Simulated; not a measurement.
# Lu2Al2F8O4, r2SCAN: a self-consistent calculation at fixed positions

Program: an electronic-structure code (development build), plane waves with its own PAW datasets. The cell is a known structure type with other elements put in, at an estimated volume, with no exact symmetry. It was generated, and needn't be a real material.

## Input

Lengths are in Å, energies in eV and positions fractional. Keys for the starting density, mixing and convergence are left out.

```yaml
crystal:
  lattice:
    - [5.13936723, 0.05261005, 0.02890865]
    - [-2.36316346, 6.43688744, 0.05274664]
    - [-0.59308123, -1.60180095, 6.80765303]
  atoms:
    - { symbol: Lu, position: [0.348952, 0.389997, 0.230285] }
    - { symbol: Lu, position: [0.631827, 0.614548, 0.766904] }
    - { symbol: Al, position: [0.990718, 0.828197, 0.336367] }
    - { symbol: Al, position: [0.002743, 0.165574, 0.668416] }
    - { symbol: F, position: [0.240587, 0.683181, 0.295328] }
    - { symbol: F, position: [0.786776, 0.316438, 0.708739] }
    - { symbol: F, position: [0.209437, 0.022981, 0.210648] }
    - { symbol: F, position: [0.802795, 0.980637, 0.788294] }
    - { symbol: F, position: [0.728536, 0.67612, 0.114984] }
    - { symbol: F, position: [0.274644, 0.340829, 0.884402] }
    - { symbol: F, position: [0.237033, 0.379626, 0.546618] }
    - { symbol: F, position: [0.745597, 0.630338, 0.45322] }
    - { symbol: O, position: [0.799883, 0.253402, 0.154446] }
    - { symbol: O, position: [0.213134, 0.750758, 0.841815] }
    - { symbol: O, position: [0.215189, 0.993144, 0.586228] }
    - { symbol: O, position: [0.787191, 0.011985, 0.415094] }
kpoints:
  mp_grid: { grid: [4, 3, 3], shift: [0.0, 0.0, 0.0] }
magnetization:
  spin_polarized: false
scf:
  occupations: { method: gaussian, width: 0.0124 }
  lower_state_search: "off"
hamiltonian:
  pseudopotentials: { kind: paw }
  xc: r2scan
basis:
  ecutwfc: 500
```

## Result

- Free energy: -39331.1296 eV per cell, -2458.1956 eV per atom (its zero depends on the PAW datasets)
- Energy extrapolated to zero smearing: -39331.1295 eV per cell
- Valence electrons: 136
- k-points at the start of the run: 19
- Spin: not polarised

Electrons near each atom are the smooth valence density's integral over a sphere (radii in Å: Lu 1.40, Al 1.40, F 0.96, O 0.95). The spheres may overlap, only waves up to 11 Å⁻¹ are summed, and the values aren't ionic charges.

| Atom | Electrons |
|---|---|
| Lu 1 | 22.52 |
| Lu 2 | 22.48 |
| Al 3 | 3.65 |
| Al 4 | 4.18 |
| F 5 | 6.77 |
| F 6 | 6.78 |
| F 7 | 6.76 |
| F 8 | 6.79 |
| F 9 | 6.77 |
| F 10 | 6.77 |
| F 11 | 6.78 |
| F 12 | 6.79 |
| O 13 | 5.26 |
| O 14 | 5.26 |
| O 15 | 5.51 |
| O 16 | 5.51 |

Long-wave Fourier components of the smooth valence density, as its integral over the cell times exp(-iG·r), in electrons:

| h k l | d, Å | Re | Im |
|---|---|---|---|
| 0 0 1 | 6.827 | -3.47 | 0.26 |
| 0 1 0 | 6.305 | -28.6 | 0.79 |
| 0 1 -1 | 5.236 | 9.24 | -0.46 |
| 1 0 0 | 4.787 | -14.0 | -1.95 |
| 1 -1 0 | 4.704 | 46.5 | 5.57 |
| 1 0 -1 | 4.233 | 23.1 | 0.29 |
| 0 1 1 | 4.198 | -18.5 | -0.24 |
| 1 -1 1 | 3.898 | 1.79 | -0.08 |
| 1 -1 -1 | 3.849 | 1.95 | -0.28 |
| 1 0 1 | 3.666 | -32.6 | -0.82 |
| 0 0 2 | 3.413 | -44.5 | -0.58 |
| 0 1 -2 | 3.320 | 32.8 | -0.21 |
| 1 1 0 | 3.290 | 5.34 | -1.09 |
| 1 1 -1 | 3.254 | -25.1 | -1.38 |

This state isn't known to be the ground state.
